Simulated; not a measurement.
# Fe2PrGe2, PBE: a self-consistent calculation at fixed positions

Program: an electronic-structure code (development build), plane waves with its own PAW datasets. The cell is strained, with displaced atoms. It was generated, and needn't be a real material.

## Input

Lengths are in Å, energies in eV and positions fractional. Keys for the starting density, mixing and convergence are left out.

```yaml
crystal:
  lattice:
    - [-0.038178, 4.044343, -0.028179]
    - [3.972012, -0.038178, 0.024222]
    - [1.935438, 2.039705, -5.303099]
  atoms:
    - { symbol: Fe, position: [0.773739, 0.295633, 0.548129] }
    - { symbol: Fe, position: [0.261235, 0.765789, 0.466052] }
    - { symbol: Pr, position: [0.996994, 0.991221, 0.969128] }
    - { symbol: Ge, position: [0.460299, 0.390687, 0.225403] }
    - { symbol: Ge, position: [0.572745, 0.648649, 0.781473] }
kpoints:
  mp_grid: { grid: [5, 5, 4], shift: [0.0, 0.5, 0.5] }
magnetization:
  spin_polarized: false
scf:
  occupations: { method: fermi_dirac }
  lower_state_search: "off"
hamiltonian:
  pseudopotentials: { kind: paw }
  xc: pbe
basis:
  ecutwfc: 420
```

## Result

- Free energy: -24485.7690 eV per cell, -4897.1538 eV per atom (its zero depends on the PAW datasets)
- Energy extrapolated to zero smearing: -24485.5310 eV per cell
- Valence electrons: 73
- k-points at the start of the run: 50
- Spin: not polarised

Electrons near each atom are the smooth valence density's integral over a sphere (radii in Å: Fe 1.40, Pr 1.40, Ge 1.40). The spheres may overlap, only waves up to 11 Å⁻¹ are summed, and the values aren't ionic charges.

| Atom | Electrons |
|---|---|
| Fe 1 | 15.78 |
| Fe 2 | 15.72 |
| Pr 3 | 10.53 |
| Ge 4 | 13.30 |
| Ge 5 | 13.43 |

Long-wave Fourier components of the smooth valence density, as the integral over the cell of the density times exp(-iG·r), in electrons:

| h k l | d, Å | Re | Im |
|---|---|---|---|
| 0 0 1 | 5.301 | -13.8 | 3.01 |
| 1 0 1 | 3.795 | -11.1 | 4.14 |
| 1 0 0 | 3.761 | -11.9 | 2.17 |
| 0 1 0 | 3.733 | -9.83 | 2.73 |
| 0 1 1 | 3.704 | -2.19 | 2.34 |
| 1 -1 0 | 2.861 | -0.13 | -1.70 |
| 1 1 1 | 2.807 | 3.25 | 3.82 |
| 1 0 2 | 2.679 | 29.0 | -2.41 |
| 0 1 -1 | 2.655 | 11.6 | -1.17 |
| 0 0 2 | 2.650 | 5.53 | 0.82 |
| 1 0 -1 | 2.643 | 12.2 | -1.33 |
| 0 1 2 | 2.624 | -0.66 | 4.17 |
| 1 -1 1 | 2.537 | 19.4 | 1.42 |
| 1 -1 -1 | 2.498 | 33.2 | 1.97 |

This state isn't known to be the ground state. Spin polarisation was switched off, and a magnetic state may lie much lower.
